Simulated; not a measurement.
# F4S3Hg6, a composed functional: a self-consistent calculation at fixed positions

Program: an electronic-structure code (development build), plane waves with its own PAW datasets. The cell is a crystal's, with a point defect. It was generated, and needn't be a real material.

## Input

Lengths are in Å, energies in eV and positions fractional. Keys for the starting density, mixing and convergence are left out.

```yaml
crystal:
  lattice:
    - [-4.126816, 4.032933, 4.028636]
    - [4.167458, -4.302528, 4.338872]
    - [4.010986, 4.186698, -4.29823]
  atoms:
    - { symbol: F, position: [0.070718, 0.066673, 0.0784] }
    - { symbol: F, position: [0.48878, 0.02588, 0.455694] }
    - { symbol: F, position: [0.424571, 0.502802, 0.030764] }
    - { symbol: F, position: [0.018796, 0.410047, 0.502211] }
    - { symbol: S, position: [0.503514, 0.016916, 0.932077] }
    - { symbol: S, position: [0.957274, 0.514816, 0.027371] }
    - { symbol: S, position: [0.991817, 0.917722, 0.52817] }
    - { symbol: Hg, position: [0.247007, 0.560055, 0.328999] }
    - { symbol: Hg, position: [0.733261, 0.902985, 0.136595] }
    - { symbol: Hg, position: [0.353125, 0.272752, 0.578994] }
    - { symbol: Hg, position: [0.185813, 0.742767, 0.926407] }
    - { symbol: Hg, position: [0.582249, 0.336644, 0.239046] }
    - { symbol: Hg, position: [0.91953, 0.173052, 0.752496] }
kpoints:
  mp_grid: { grid: [3, 3, 3], shift: [0.5, 0.5, 0.5] }
magnetization:
  spin_polarized: false
scf:
  occupations: { method: fermi_dirac }
  lower_state_search: "off"
hamiltonian:
  pseudopotentials: { kind: paw }
  xc: { exchange: { rpbe: 0.7, pbe: 0.3 }, correlation: pbe }
basis:
  ecutwfc: 420
```

## Result

- Free energy: -88891.3634 eV per cell, -6837.7972 eV per atom (its zero depends on the PAW datasets)
- Energy extrapolated to zero smearing: -88891.3594 eV per cell
- Valence electrons: 166
- k-points at the start of the run: 14
- Spin: not polarised

Electrons near each atom are the smooth valence density's integral over a sphere (radii in Å: F 0.96, S 1.32, Hg 1.40). The spheres may overlap, only waves up to 11 Å⁻¹ are summed, and the values aren't ionic charges.

| Atom | Electrons |
|---|---|
| F 1 | 6.62 |
| F 2 | 6.62 |
| F 3 | 6.62 |
| F 4 | 6.61 |
| S 5 | 5.43 |
| S 6 | 5.48 |
| S 7 | 5.23 |
| Hg 8 | 18.52 |
| Hg 9 | 18.45 |
| Hg 10 | 18.33 |
| Hg 11 | 18.51 |
| Hg 12 | 18.48 |
| Hg 13 | 18.61 |

Long-wave Fourier components of the smooth valence density, as its integral over the cell times exp(-iG·r), in electrons:

| h k l | d, Å | Re | Im |
|---|---|---|---|
| 0 1 -1 | 6.053 | -0.97 | 13.9 |
| 1 -1 0 | 5.873 | -3.29 | 18.1 |
| 0 1 0 | 5.868 | -1.47 | -18.7 |
| 1 0 -1 | 5.819 | -1.83 | -12.7 |
| 0 0 1 | 5.712 | 8.34 | -16.5 |
| 1 0 0 | 5.673 | -0.37 | -18.4 |
| 1 1 -1 | 4.177 | -2.84 | -5.86 |
| 1 -1 1 | 4.102 | -7.55 | -0.68 |
| 1 -1 -1 | 4.088 | -3.86 | 7.09 |
| 0 2 -1 | 3.491 | -18.0 | 27.5 |
| 1 -2 1 | 3.470 | -16.5 | -22.9 |
| 1 1 -2 | 3.437 | -29.4 | -18.9 |
| 1 -2 0 | 3.430 | 20.0 | 25.5 |
| 0 1 -2 | 3.393 | 24.2 | 33.0 |

This state isn't known to be the ground state.
